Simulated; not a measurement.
# Al7Os, PBEsol: a self-consistent calculation at fixed positions

Program: an electronic-structure code (development build), plane waves with its own PAW datasets. The cell is a crystal's, with a point defect. It was generated, and needn't be a real material.

## Input

Lengths are in Å, energies in eV and positions fractional. Keys for the starting density, mixing and convergence are left out.

```yaml
crystal:
  lattice:
    - [-4.0734, 2.027297, 2.021619]
    - [2.049855, -2.037042, 4.079293]
    - [4.070116, 4.046846, 0.001179]
  atoms:
    - { symbol: Al, position: [0.998083, 0.996926, 0.990525] }
    - { symbol: Al, position: [0.001769, 0.003923, 0.497251] }
    - { symbol: Al, position: [0.017249, 0.505552, 0.755052] }
    - { symbol: Al, position: [0.992467, 0.497479, 0.263921] }
    - { symbol: Al, position: [0.505309, 0.753895, 0.12449] }
    - { symbol: Al, position: [0.517206, 0.754426, 0.631309] }
    - { symbol: Al, position: [0.496155, 0.254698, 0.371933] }
    - { symbol: Os, position: [0.496554, 0.254633, 0.87863] }
kpoints:
  mp_grid: { grid: [4, 4, 4], shift: [0.5, 0.5, 0.0] }
magnetization:
  spin_polarized: false
scf:
  occupations: { method: cold, width: 0.0478 }
  lower_state_search: "off"
hamiltonian:
  pseudopotentials: { kind: paw }
  xc: pbesol
basis:
  ecutwfc: 420
```

## Result

- Free energy: -14923.1997 eV per cell, -1865.4000 eV per atom (its zero depends on the PAW datasets)
- Energy extrapolated to zero smearing: -14923.2000 eV per cell
- Valence electrons: 37
- k-points at the start of the run: 32
- Spin: not polarised

Electrons near each atom are the smooth valence density's integral over a sphere (radii in Å: Al 1.40, Os 1.40). The spheres may overlap, only waves up to 11 Å⁻¹ are summed, and the values aren't ionic charges.

| Atom | Electrons |
|---|---|
| Al 1 | 2.11 |
| Al 2 | 2.12 |
| Al 3 | 2.11 |
| Al 4 | 2.11 |
| Al 5 | 2.10 |
| Al 6 | 2.10 |
| Al 7 | 2.08 |
| Os 8 | 14.69 |

Long-wave Fourier components of the smooth valence density, as its integral over the cell times exp(-iG·r), in electrons:

| h k l | d, Å | Re | Im |
|---|---|---|---|
| 0 0 1 | 5.481 | 8.37 | 8.08 |
| 0 1 0 | 4.920 | -0.34 | -11.2 |
| 1 0 0 | 4.686 | -11.0 | -0.18 |
| 1 0 -1 | 4.236 | -8.17 | 7.07 |
| 0 1 -1 | 3.754 | -6.97 | -7.06 |
| 1 -1 0 | 3.739 | 0.73 | -9.97 |
| 0 1 1 | 3.575 | 6.49 | -7.17 |
| 1 -1 -1 | 3.423 | -6.09 | -7.33 |
| 1 0 1 | 3.132 | -6.35 | -6.31 |
| 1 1 0 | 3.128 | -0.05 | 9.02 |
| 1 1 -1 | 3.033 | 6.21 | 6.31 |
| 1 -1 1 | 2.837 | 5.92 | -5.61 |
| 1 0 -2 | 2.747 | -0.57 | 7.77 |
| 0 0 2 | 2.741 | 0.35 | 8.03 |

This state isn't known to be the ground state.
